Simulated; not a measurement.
# Al2, PBE: a self-consistent calculation at fixed positions

Program: an electronic-structure code (development build), plane waves with its own PAW datasets. The cell is a known structure type with other elements put in, then strained and with its atoms displaced. It was generated, and needn't be a real material.

## Input

Lengths are in Å, energies in eV and positions fractional. Keys for the starting density, mixing and convergence are left out.

```yaml
crystal:
  lattice:
    - [1.487996, 2.53664, -0.00822]
    - [-1.470912, 2.526777, 0.020387]
    - [-0.046485, 0.011415, 4.709979]
  atoms:
    - { symbol: Al, position: [0.3886, 0.310514, 0.258065] }
    - { symbol: Al, position: [0.606059, 0.798801, 0.737338] }
kpoints:
  mp_grid: { grid: [7, 7, 4], shift: [0.5, 0.5, 0.0] }
magnetization:
  spin_polarized: false
scf:
  occupations: { method: fermi_dirac }
  lower_state_search: "off"
hamiltonian:
  pseudopotentials: { kind: paw }
  xc: pbe
basis:
  ecutwfc: 420
```

## Result

- Free energy: -1074.7576 eV per cell, -537.3788 eV per atom (its zero depends on the PAW datasets)
- Energy extrapolated to zero smearing: -1074.7405 eV per cell
- Valence electrons: 6
- k-points at the start of the run: 99
- Spin: not polarised

Electrons near each atom are the smooth valence density's integral over a sphere (radii in Å: Al 1.40). The spheres may overlap, only waves up to 11 Å⁻¹ are summed, and the values aren't ionic charges.

| Atom | Electrons |
|---|---|
| Al 1 | 2.05 |
| Al 2 | 2.05 |

Long-wave Fourier components of the smooth valence density, as its integral over the cell times exp(-iG·r), in electrons:

| h k l | d, Å | Re | Im |
|---|---|---|---|
| 0 0 1 | 4.709 | -0.21 | 0.00 |
| 1 0 0 | 2.562 | -0.27 | 0.00 |
| 0 1 0 | 2.547 | 0.03 | -0.01 |
| 1 1 0 | 2.532 | -0.17 | 0.06 |
| 0 0 2 | 2.355 | 0.02 | 0.00 |
| 1 0 -1 | 2.264 | -0.03 | 0.00 |
| 0 1 1 | 2.259 | 0.07 | -0.02 |
| 1 0 1 | 2.237 | 0.08 | 0.00 |
| 1 1 1 | 2.234 | -0.09 | 0.03 |
| 1 1 -1 | 2.225 | 0.12 | -0.04 |
| 0 1 -1 | 2.222 | -0.12 | 0.05 |
| 1 0 -2 | 1.746 | -0.20 | 0.00 |
| 0 1 2 | 1.746 | -0.02 | 0.01 |
| 1 1 2 | 1.728 | -0.14 | 0.04 |

This state isn't known to be the ground state.
